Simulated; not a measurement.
# Sn2Mg4, r2SCAN: a self-consistent calculation at fixed positions

Program: an electronic-structure code (development build), plane waves with its own PAW datasets. The cell is strained, with displaced atoms. It was generated, and needn't be a real material.

## Input

Lengths are in Å, energies in eV and positions fractional. Keys for the starting density, mixing and convergence are left out.

```yaml
crystal:
  lattice:
    - [-3.531629, 6.879684, 3.473435]
    - [3.447791, -0.019671, 3.42894]
    - [3.437701, 3.397668, -0.009581]
  atoms:
    - { symbol: Sn, position: [0.991552, 0.038178, 0.959689] }
    - { symbol: Sn, position: [0.490989, 0.547755, 0.044445] }
    - { symbol: Mg, position: [0.128893, 0.361896, 0.302975] }
    - { symbol: Mg, position: [0.60466, 0.854365, 0.287002] }
    - { symbol: Mg, position: [0.366896, 0.119449, 0.775009] }
    - { symbol: Mg, position: [0.830475, 0.648428, 0.776813] }
kpoints:
  mp_grid: { grid: [3, 4, 5], shift: [0.0, 0.0, 0.5] }
magnetization:
  spin_polarized: false
scf:
  occupations: { method: fermi_dirac, width: 0.0276 }
  lower_state_search: "off"
hamiltonian:
  pseudopotentials: { kind: paw }
  xc: r2scan
basis:
  ecutwfc: 500
```

## Result

- Free energy: -19783.5770 eV per cell, -3297.2628 eV per atom (its zero depends on the PAW datasets)
- Energy extrapolated to zero smearing: -19783.5760 eV per cell
- Valence electrons: 68
- k-points at the start of the run: 31
- Spin: not polarised

Electrons near each atom are the smooth valence density's integral over a sphere (radii in Å: Sn 1.40, Mg 1.40). The spheres may overlap, only waves up to 11 Å⁻¹ are summed, and the values aren't ionic charges.

| Atom | Electrons |
|---|---|
| Sn 1 | 12.39 |
| Sn 2 | 12.51 |
| Mg 3 | 8.83 |
| Mg 4 | 8.85 |
| Mg 5 | 8.81 |
| Mg 6 | 8.81 |

Long-wave Fourier components of the smooth valence density, as the integral over the cell of the density times exp(-iG·r), in electrons:

| h k l | d, Å | Re | Im |
|---|---|---|---|
| 1 0 0 | 8.028 | -2.60 | 0.14 |
| 0 1 0 | 4.146 | 0.94 | 1.83 |
| 0 1 1 | 4.144 | 1.84 | 7.86 |
| 1 0 1 | 4.118 | -2.52 | 5.93 |
| 2 0 0 | 4.014 | 16.9 | 1.24 |
| 1 -1 0 | 3.979 | 23.4 | 7.15 |
| 0 0 1 | 3.964 | 17.7 | 0.21 |
| 1 1 1 | 3.949 | 19.9 | -4.67 |
| 1 -1 -1 | 3.463 | -11.5 | -3.01 |
| 1 1 0 | 3.445 | -11.5 | -7.93 |
| 2 0 1 | 3.423 | -11.1 | 1.90 |
| 2 -1 0 | 3.176 | 3.24 | 2.32 |
| 1 0 -1 | 3.172 | 1.30 | -3.17 |
| 2 1 1 | 3.146 | 4.09 | 3.92 |

This state isn't known to be the ground state.
